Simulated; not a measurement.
# Nb2O6Li2, r2SCAN: a self-consistent calculation at fixed positions

Program: an electronic-structure code (development build), plane waves with its own PAW datasets. The cell is strained, with displaced atoms. It was generated, and needn't be a real material.

## Input

Lengths are in Å, energies in eV and positions fractional. Keys for the starting density, mixing and convergence are left out.

```yaml
crystal:
  lattice:
    - [5.198584, -0.070738, 0.075523]
    - [-2.660553, 4.574815, -0.052982]
    - [-2.551939, 1.532746, 4.648426]
  atoms:
    - { symbol: Nb, position: [0.993601, 0.984784, 0.005977] }
    - { symbol: Nb, position: [0.499405, 0.495829, 0.501664] }
    - { symbol: O, position: [0.130667, 0.30013, 0.188567] }
    - { symbol: O, position: [0.713068, 0.630298, 0.208145] }
    - { symbol: O, position: [0.340525, 0.877055, 0.190655] }
    - { symbol: O, position: [0.224958, 0.387647, 0.702635] }
    - { symbol: O, position: [0.868948, 0.779257, 0.719494] }
    - { symbol: O, position: [0.615906, 0.142913, 0.706242] }
    - { symbol: Li, position: [0.28852, 0.711456, 0.851743] }
    - { symbol: Li, position: [0.787297, 0.21173, 0.355205] }
kpoints:
  mp_grid: { grid: [4, 4, 4], shift: [0.5, 0.5, 0.0] }
magnetization:
  spin_polarized: false
scf:
  occupations: { method: fermi_dirac, width: 0.0398 }
  lower_state_search: "off"
hamiltonian:
  pseudopotentials: { kind: paw }
  xc: r2scan
basis:
  ecutwfc: 500
```

## Result

- Free energy: -12960.9462 eV per cell, -1296.0946 eV per atom (its zero depends on the PAW datasets)
- Energy extrapolated to zero smearing: -12960.9462 eV per cell
- Valence electrons: 68
- k-points at the start of the run: 32
- Spin: not polarised

Electrons near each atom are the smooth valence density's integral over a sphere (radii in Å: Nb 1.40, O 0.95, Li 1.40). The spheres may overlap, only waves up to 11 Å⁻¹ are summed, and the values aren't ionic charges.

| Atom | Electrons |
|---|---|
| Nb 1 | 11.93 |
| Nb 2 | 11.82 |
| O 3 | 5.77 |
| O 4 | 5.82 |
| O 5 | 5.78 |
| O 6 | 5.79 |
| O 7 | 5.78 |
| O 8 | 5.76 |
| Li 9 | 3.17 |
| Li 10 | 2.95 |

Long-wave Fourier components of the smooth valence density, as its integral over the cell times exp(-iG·r), in electrons:

| h k l | d, Å | Re | Im |
|---|---|---|---|
| 0 0 1 | 4.690 | 1.31 | 0.22 |
| 0 1 0 | 4.327 | -1.29 | 0.73 |
| 1 -1 -1 | 4.304 | 0.14 | 0.05 |
| 1 0 0 | 4.276 | 0.01 | -0.74 |
| 1 -1 0 | 3.878 | 16.6 | 2.80 |
| 0 1 1 | 3.803 | 16.8 | 5.47 |
| 1 0 -1 | 3.729 | 17.1 | -3.66 |
| 1 0 1 | 2.791 | 10.4 | -3.62 |
| 0 1 -1 | 2.788 | 10.4 | 3.77 |
| 1 -1 -2 | 2.748 | 9.32 | 3.24 |
| 1 -2 -1 | 2.646 | 2.89 | -2.01 |
| 2 -1 -1 | 2.598 | 3.21 | -1.29 |
| 1 1 0 | 2.584 | 4.02 | 1.83 |
| 1 -1 1 | 2.426 | -0.04 | -0.30 |

This state isn't known to be the ground state.
